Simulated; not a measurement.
# Bi2O6Al2, a composed functional: a self-consistent calculation at fixed positions

Program: an electronic-structure code (development build), plane waves with its own PAW datasets. The cell is strained, with displaced atoms. It was generated, and needn't be a real material.

## Input

Lengths are in Å, energies in eV and positions fractional. Keys for the starting density, mixing and convergence are left out.

```yaml
crystal:
  lattice:
    - [2.878251, 4.657465, 0.058688]
    - [-2.615634, 4.505843, -0.003149]
    - [-0.036182, -3.027805, 4.513072]
  atoms:
    - { symbol: Bi, position: [0.012562, 0.025503, 0.002476] }
    - { symbol: Bi, position: [0.506854, 0.523251, 0.521925] }
    - { symbol: O, position: [0.448025, 0.420542, 0.860322] }
    - { symbol: O, position: [0.957764, 0.50171, 0.905543] }
    - { symbol: O, position: [0.350888, 0.967254, 0.861177] }
    - { symbol: O, position: [0.524881, 0.878338, 0.400765] }
    - { symbol: O, position: [0.968538, 0.956062, 0.438519] }
    - { symbol: O, position: [0.947042, 0.457418, 0.356743] }
    - { symbol: Al, position: [0.254009, 0.225577, 0.660572] }
    - { symbol: Al, position: [0.752629, 0.740855, 0.128482] }
kpoints:
  mp_grid: { grid: [2, 3, 2], shift: [0, 0, 0] }
magnetization:
  spin_polarized: false
scf:
  occupations: { method: fermi_dirac, width: 0.0476 }
hamiltonian:
  pseudopotentials: { kind: paw }
  xc: { exchange: pbe, correlation: pbe, exx: { coeff: 0.235 } }
basis:
  ecutwfc: 420
```

## Result

The hybrid ran on the mesh above. Its free energy and density were then corrected to a 4×4×4 mesh, by adding the change that a PBE run showed between the two meshes.

- Free energy: -29274.1258 eV per cell, -2927.4126 eV per atom (its zero depends on the PAW datasets)
- Valence electrons: 72
- k-points at the start of the run: 8
- Spin: not polarised

Electrons near each atom are the smooth valence density's integral over a sphere (radii in Å: Bi 1.40, O 0.95, Al 1.40). The spheres may overlap, only waves up to 11 Å⁻¹ are summed, and the values aren't ionic charges.

| Atom | Electrons |
|---|---|
| Bi 1 | 12.66 |
| Bi 2 | 12.64 |
| O 3 | 5.93 |
| O 4 | 5.83 |
| O 5 | 5.82 |
| O 6 | 5.69 |
| O 7 | 5.77 |
| O 8 | 5.75 |
| Al 9 | 4.57 |
| Al 10 | 4.08 |

Long-wave Fourier components of the smooth valence density, as its integral over the cell times exp(-iG·r), in electrons:

| h k l | d, Å | Re | Im |
|---|---|---|---|
| 1 0 0 | 4.585 | 1.96 | -1.36 |
| 0 0 1 | 4.530 | -1.14 | 3.30 |
| 0 1 0 | 4.335 | -0.91 | 2.16 |
| 1 1 -1 | 4.322 | -0.14 | -3.61 |
| 1 0 -1 | 3.889 | 7.47 | 2.42 |
| 0 1 -1 | 3.829 | 6.45 | -1.98 |
| 1 1 0 | 3.815 | 9.56 | -9.63 |
| 1 0 1 | 2.812 | 16.1 | -11.3 |
| 1 -1 0 | 2.743 | 9.09 | -0.87 |
| 2 1 -1 | 2.732 | 3.24 | -0.37 |
| 0 1 1 | 2.715 | 9.19 | -8.40 |
| 1 1 -2 | 2.714 | 9.69 | 6.21 |
| 1 2 -1 | 2.605 | 4.66 | -7.60 |
| 1 -1 1 | 2.370 | 2.78 | -2.74 |

This state isn't known to be the ground state.
